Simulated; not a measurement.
# Cs2Cl6Os, r2SCAN: a self-consistent calculation at fixed positions

Program: an electronic-structure code (development build), plane waves with its own PAW datasets. The cell is a known structure type with other elements put in, at an estimated volume. It was generated, and needn't be a real material.

## Input

Lengths are in Å, energies in eV and positions fractional. Keys for the starting density, mixing and convergence are left out.

```yaml
crystal:
  lattice:
    - [0.0, 5.16634, 5.16634]
    - [5.16634, 0.0, 5.16634]
    - [5.16634, 5.16634, 0.0]
  atoms:
    - { symbol: Cs, position: [0.25, 0.25, 0.25] }
    - { symbol: Cs, position: [0.75, 0.75, 0.75] }
    - { symbol: Cl, position: [0.7698, 0.2302, 0.2302] }
    - { symbol: Cl, position: [0.2302, 0.7698, 0.2302] }
    - { symbol: Cl, position: [0.2302, 0.7698, 0.7698] }
    - { symbol: Cl, position: [0.7698, 0.2302, 0.7698] }
    - { symbol: Cl, position: [0.2302, 0.2302, 0.7698] }
    - { symbol: Cl, position: [0.7698, 0.7698, 0.2302] }
    - { symbol: Os, position: [0.0, 0.0, 0.0] }
kpoints:
  mp_grid: { grid: [3, 3, 3], shift: [0.0, 0.0, 0.0] }
magnetization:
  spin_polarized: false
scf:
  occupations: { method: methfessel_paxton, width: 0.1535 }
  lower_state_search: "off"
hamiltonian:
  pseudopotentials: { kind: paw }
  xc: r2scan
basis:
  ecutwfc: 500
```

## Result

- Free energy: -29283.3093 eV per cell, -3253.7010 eV per atom (its zero depends on the PAW datasets)
- Energy extrapolated to zero smearing: -29283.2957 eV per cell
- Valence electrons: 76
- k-points at the start of the run: 4
- Spin: not polarised

Electrons near each atom are the smooth valence density's integral over a sphere (radii in Å: Cs 1.40, Cl 1.28, Os 1.40). The spheres may overlap, only waves up to 11 Å⁻¹ are summed, and the values aren't ionic charges.

| Atom | Electrons |
|---|---|
| Cs 1 | 6.68 |
| Cs 2 | 6.68 |
| Cl 3 | 6.23 |
| Cl 4 | 6.23 |
| Cl 5 | 6.23 |
| Cl 6 | 6.23 |
| Cl 7 | 6.23 |
| Cl 8 | 6.23 |
| Os 9 | 14.71 |

Long-wave Fourier components of the smooth valence density, as its integral over the cell times exp(-iG·r), in electrons:

| h k l | d, Å | Re | Im |
|---|---|---|---|
| 0 0 1 | 5.966 | 17.9 | 0.00 |
| 0 1 0 | 5.966 | 17.9 | 0.00 |
| 1 0 0 | 5.966 | 17.9 | 0.00 |
| 1 1 1 | 5.966 | 17.9 | 0.00 |
| 0 1 1 | 5.166 | 12.4 | 0.00 |
| 1 0 1 | 5.166 | 12.4 | 0.00 |
| 1 1 0 | 5.166 | 12.4 | 0.00 |
| 1 2 1 | 3.653 | 10.5 | 0.00 |
| 2 1 1 | 3.653 | 10.5 | 0.00 |
| 0 1 -1 | 3.653 | 10.5 | 0.00 |
| 1 0 -1 | 3.653 | 10.5 | 0.00 |
| 1 1 2 | 3.653 | 10.5 | 0.00 |
| 1 -1 0 | 3.653 | 10.5 | 0.00 |
| 0 1 2 | 3.115 | 8.40 | 0.00 |

This state isn't known to be the ground state.
